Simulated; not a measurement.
# MnF3Tl, r2SCAN: a self-consistent calculation at fixed positions

Program: an electronic-structure code (development build), plane waves with its own PAW datasets. The cell is a known structure type with other elements put in, at an estimated volume. It was generated, and needn't be a real material.

## Input

Lengths are in Å, energies in eV and positions fractional. Keys for the starting density, mixing and convergence are left out.

```yaml
crystal:
  lattice:
    - [4.27963019, 0.0, 0.0]
    - [0.0, 4.27963019, 0.0]
    - [0.0, 0.0, 4.27963019]
  atoms:
    - { symbol: Mn, position: [0.0, 0.0, 0.0], spin: 5.0 }
    - { symbol: F, position: [0.5, 0.0, 0.0] }
    - { symbol: F, position: [0.0, 0.5, 0.0] }
    - { symbol: F, position: [0.0, 0.0, 0.5] }
    - { symbol: Tl, position: [0.5, 0.5, 0.5] }
kpoints:
  mp_grid: { grid: [4, 4, 4], shift: [0.0, 0.0, 0.0] }
magnetization:
  spin_polarized: true
scf:
  occupations: { method: fermi_dirac }
hamiltonian:
  pseudopotentials: { kind: paw }
  xc: r2scan
basis:
  ecutwfc: 500
```

## Result

- Free energy: -17795.8102 eV per cell, -3559.1620 eV per atom (its zero depends on the PAW datasets)
- Energy extrapolated to zero smearing: -17795.8102 eV per cell
- Valence electrons: 49
- k-points at the start of the run: 10
- Spin: collinear
- Total spin moment of the cell: about 5.0 μB

Electrons near each atom are the smooth valence density's integral over a sphere (radii in Å: Mn 1.40, F 0.96, Tl 1.40). The spheres may overlap, only waves up to 11 Å⁻¹ are summed, and the values aren't ionic charges. The spin moments are the program's own, from other spheres that don't overlap.

| Atom | Electrons | Spin moment, μB |
|---|---|---|
| Mn 1 | 14.01 | 4.28 |
| F 2 | 6.72 | 0.06 |
| F 3 | 6.72 | 0.06 |
| F 4 | 6.72 | 0.06 |
| Tl 5 | 11.11 | 0.00 |

Long-wave Fourier components of the smooth valence density, as its integral over the cell times exp(-iG·r), in electrons:

| h k l | d, Å | Re | Im |
|---|---|---|---|
| 0 0 1 | 4.280 | 9.16 | 0.00 |
| 0 1 0 | 4.280 | 9.16 | 0.00 |
| 1 0 0 | 4.280 | 9.16 | 0.00 |
| 0 1 1 | 3.026 | 11.8 | 0.00 |
| 0 1 -1 | 3.026 | 11.8 | 0.00 |
| 1 0 1 | 3.026 | 11.8 | 0.00 |
| 1 0 -1 | 3.026 | 11.8 | 0.00 |
| 1 1 0 | 3.026 | 11.8 | 0.00 |
| 1 -1 0 | 3.026 | 11.8 | 0.00 |
| 1 1 1 | 2.471 | -11.0 | 0.00 |
| 1 1 -1 | 2.471 | -11.0 | 0.00 |
| 1 -1 1 | 2.471 | -11.0 | 0.00 |
| 1 -1 -1 | 2.471 | -11.0 | 0.00 |
| 0 0 2 | 2.140 | 25.5 | 0.00 |

This state isn't known to be the ground state.
